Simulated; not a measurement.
# Os4Y2, HSE06: a self-consistent calculation at fixed positions

Program: an electronic-structure code (development build), plane waves with its own PAW datasets. The cell is a known structure type with other elements put in, then strained and with its atoms displaced. It was generated, and needn't be a real material.

## Input

Lengths are in Å, energies in eV and positions fractional. Keys for the starting density, mixing and convergence are left out.

```yaml
crystal:
  lattice:
    - [-0.006993, 3.642435, 3.667904]
    - [3.683529, -0.012663, 3.673574]
    - [3.672624, 3.637199, -0.001757]
  atoms:
    - { symbol: Os, position: [0.625862, 0.648236, 0.613101] }
    - { symbol: Os, position: [0.119107, 0.633942, 0.631106] }
    - { symbol: Os, position: [0.623556, 0.630184, 0.096124] }
    - { symbol: Os, position: [0.625314, 0.17563, 0.597484] }
    - { symbol: "Y", position: [0.002594, 0.952627, 0.001903] }
    - { symbol: "Y", position: [0.24407, 0.231419, 0.260895] }
kpoints:
  mp_grid: { grid: [3, 3, 3], shift: [0, 0, 0] }
magnetization:
  spin_polarized: false
scf:
  occupations: { method: fermi_dirac, width: 0.091 }
hamiltonian:
  pseudopotentials: { kind: paw }
  xc: hse06
basis:
  ecutwfc: 420
```

## Result

The hybrid ran on the mesh above. Its free energy and density were then corrected to a 4×4×4 mesh, by adding the change that a PBE run showed between the two meshes.

- Free energy: -53246.0370 eV per cell, -8874.3395 eV per atom (its zero depends on the PAW datasets)
- Valence electrons: 86
- k-points at the start of the run: 14
- Spin: not polarised

Electrons near each atom are the smooth valence density's integral over a sphere (radii in Å: Os 1.40, Y 1.40). The spheres may overlap, only waves up to 11 Å⁻¹ are summed, and the values aren't ionic charges.

| Atom | Electrons |
|---|---|
| Os 1 | 15.37 |
| Os 2 | 15.34 |
| Os 3 | 15.35 |
| Os 4 | 15.31 |
| Y 5 | 9.21 |
| Y 6 | 9.17 |

Long-wave Fourier components of the smooth valence density, as its integral over the cell times exp(-iG·r), in electrons:

| h k l | d, Å | Re | Im |
|---|---|---|---|
| 0 1 0 | 4.245 | -9.93 | 11.4 |
| 1 0 0 | 4.236 | -8.94 | 9.69 |
| 0 0 1 | 4.228 | -10.2 | 9.17 |
| 1 1 1 | 4.225 | -9.97 | -7.62 |
| 0 1 1 | 3.682 | -2.11 | 1.37 |
| 1 1 0 | 3.672 | 1.56 | 0.39 |
| 1 0 1 | 3.646 | 0.57 | 0.01 |
| 1 2 1 | 2.601 | 8.79 | 8.59 |
| 1 0 -1 | 2.598 | 8.57 | -0.74 |
| 1 -1 0 | 2.597 | 8.73 | -3.51 |
| 0 1 -1 | 2.590 | 9.24 | 5.68 |
| 2 1 1 | 2.584 | 8.16 | 2.56 |
| 1 1 2 | 2.584 | 8.78 | -1.91 |
| 0 2 1 | 2.222 | 14.5 | 9.26 |

This state isn't known to be the ground state.
